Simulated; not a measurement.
# Ba2CaOsO6, PBE: a self-consistent calculation at fixed positions

Program: an electronic-structure code (development build), plane waves with its own PAW datasets. The cell is strained, with displaced atoms. It was generated, and needn't be a real material.

## Input

Lengths are in Å, energies in eV and positions fractional. Keys for the starting density, mixing and convergence are left out.

```yaml
crystal:
  lattice:
    - [0.05223, 4.199599, 4.199627]
    - [4.261074, 0.008878, 4.242979]
    - [4.272764, 4.254642, -0.002813]
  atoms:
    - { symbol: Ba, position: [0.255014, 0.24461, 0.255209] }
    - { symbol: Ba, position: [0.745983, 0.749059, 0.751066] }
    - { symbol: Ca, position: [0.493304, 0.503185, 0.500446] }
    - { symbol: Os, position: [0.000145, 0.005883, 0.998738] }
    - { symbol: O, position: [0.766731, 0.234811, 0.232941] }
    - { symbol: O, position: [0.232178, 0.769615, 0.232949] }
    - { symbol: O, position: [0.238671, 0.766583, 0.759159] }
    - { symbol: O, position: [0.769293, 0.233886, 0.765137] }
    - { symbol: O, position: [0.230897, 0.227579, 0.77669] }
    - { symbol: O, position: [0.771373, 0.762384, 0.233868] }
kpoints:
  mp_grid: { grid: [4, 4, 4], shift: [0.0, 0.0, 0.0] }
magnetization:
  spin_polarized: false
scf:
  occupations: { method: tetrahedron }
  lower_state_search: "off"
hamiltonian:
  pseudopotentials: { kind: paw }
  xc: pbe
basis:
  ecutwfc: 420
```

## Result

- Free energy: -28512.9035 eV per cell, -2851.2904 eV per atom (its zero depends on the PAW datasets)
- Valence electrons: 82
- k-points at the start of the run: 36
- Spin: not polarised

Electrons near each atom are the smooth valence density's integral over a sphere (radii in Å: Ba 1.40, Ca 1.40, Os 1.40, O 0.95). The spheres may overlap, only waves up to 11 Å⁻¹ are summed, and the values aren't ionic charges.

| Atom | Electrons |
|---|---|
| Ba 1 | 7.34 |
| Ba 2 | 7.34 |
| Ca 3 | 8.84 |
| Os 4 | 15.42 |
| O 5 | 5.66 |
| O 6 | 5.66 |
| O 7 | 5.64 |
| O 8 | 5.66 |
| O 9 | 5.69 |
| O 10 | 5.64 |

Long-wave Fourier components of the smooth valence density, as its integral over the cell times exp(-iG·r), in electrons:

| h k l | d, Å | Re | Im |
|---|---|---|---|
| 0 0 1 | 4.910 | 7.98 | 0.09 |
| 1 1 1 | 4.905 | 8.31 | -0.49 |
| 0 1 0 | 4.891 | 8.34 | -0.23 |
| 1 0 0 | 4.825 | 7.89 | -0.36 |
| 0 1 1 | 4.240 | 18.3 | -0.78 |
| 1 1 0 | 4.222 | 18.5 | -1.11 |
| 1 0 1 | 4.222 | 18.4 | 0.26 |
| 1 1 2 | 3.015 | 12.7 | -0.86 |
| 1 2 1 | 3.007 | 12.7 | -0.86 |
| 0 1 -1 | 3.002 | 12.8 | -0.91 |
| 1 0 -1 | 2.978 | 12.6 | 0.34 |
| 1 -1 0 | 2.969 | 12.4 | 0.22 |
| 2 1 1 | 2.969 | 12.5 | 0.18 |
| 1 2 2 | 2.570 | 1.54 | -0.51 |

This state isn't known to be the ground state.
